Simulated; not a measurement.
# Pt8U4, PBE: a self-consistent calculation at fixed positions

Program: an electronic-structure code (development build), plane waves with its own PAW datasets. The cell matches entry 2310212 of the Crystallography Open Database, at 1.021 times its volume per atom.

## Input

Lengths are in Å, energies in eV and positions fractional. Keys for the starting density, mixing and convergence are left out.

```yaml
crystal:
  lattice:
    - [-5.63817526, 0.0, 0.0]
    - [0.0, -9.74598867, 4.14808608]
    - [0.0, 4.87299433, 2.07404304]
  atoms:
    - { symbol: Pt, position: [0.75, 0.31, 0.38] }
    - { symbol: Pt, position: [0.75, 0.81, 0.38] }
    - { symbol: Pt, position: [0.25, 0.19, 0.62] }
    - { symbol: Pt, position: [0.25, 0.69, 0.62] }
    - { symbol: Pt, position: [0.0, 0.0, 0.0] }
    - { symbol: Pt, position: [0.0, 0.5, 0.0] }
    - { symbol: Pt, position: [0.5, 0.0, 0.0] }
    - { symbol: Pt, position: [0.5, 0.5, 0.0] }
    - { symbol: U, position: [0.75, 0.165, 0.67] }
    - { symbol: U, position: [0.75, 0.665, 0.67] }
    - { symbol: U, position: [0.25, 0.335, 0.33] }
    - { symbol: U, position: [0.25, 0.835, 0.33] }
kpoints:
  mp_grid: { grid: [3, 3, 5], shift: [0.0, 0.5, 0.5] }
magnetization:
  spin_polarized: true
scf:
  occupations: { method: fermi_dirac, width: 0.0391 }
hamiltonian:
  pseudopotentials: { kind: paw }
  xc: pbe
basis:
  ecutwfc: 420
```

## Result

- Free energy: -156554.4729 eV per cell, -13046.2061 eV per atom (its zero depends on the PAW datasets)
- Energy extrapolated to zero smearing: -156554.4212 eV per cell
- Valence electrons: 200
- k-points at the start of the run: 23 (the crystal's symmetry wasn't imposed)
- Spin: collinear
- Total spin moment of the cell: about 0.0 μB

Electrons near each atom are the smooth valence density's integral over a sphere (radii in Å: Pt 1.40, U 1.40). The spheres may overlap, only waves up to 11 Å⁻¹ are summed, and the values aren't ionic charges. The spin moments are the program's own, from other spheres that don't overlap.

| Atom | Electrons | Spin moment, μB |
|---|---|---|
| Pt 1 | 17.26 | -0.01 |
| Pt 2 | 17.26 | 0.01 |
| Pt 3 | 17.26 | 0.01 |
| Pt 4 | 17.26 | -0.01 |
| Pt 5 | 17.11 | -0.01 |
| Pt 6 | 17.11 | 0.01 |
| Pt 7 | 17.11 | -0.01 |
| Pt 8 | 17.11 | 0.01 |
| U 9 | 10.98 | -1.44 |
| U 10 | 10.98 | 1.44 |
| U 11 | 10.98 | 1.44 |
| U 12 | 10.98 | -1.44 |

Long-wave Fourier components of the smooth valence density, as the integral over the cell of the density times exp(-iG·r), in electrons:

| h k l | d, Å | Re | Im |
|---|---|---|---|
| 0 2 -1 | 4.873 | 42.0 | 0.00 |
| 0 2 0 | 3.817 | -0.50 | 0.00 |
| 0 0 1 | 3.817 | -0.50 | 0.00 |
| 1 2 -1 | 3.687 | 26.3 | 0.00 |
| 1 -2 1 | 3.687 | -26.3 | 0.00 |
| 1 2 0 | 3.161 | -10.5 | 0.00 |
| 1 -2 0 | 3.161 | 10.5 | 0.00 |
| 1 0 1 | 3.161 | 10.5 | 0.00 |
| 1 0 -1 | 3.161 | -10.5 | 0.00 |
| 2 0 0 | 2.819 | -19.4 | 0.00 |
| 0 4 -1 | 2.558 | 75.7 | 0.00 |
| 0 2 -2 | 2.558 | 75.7 | 0.00 |
| 2 2 -1 | 2.440 | 40.1 | 0.00 |
| 2 -2 1 | 2.440 | 40.1 | 0.00 |

This state isn't known to be the ground state. An open f shell has many self-consistent states, and a run often ends in a higher one.
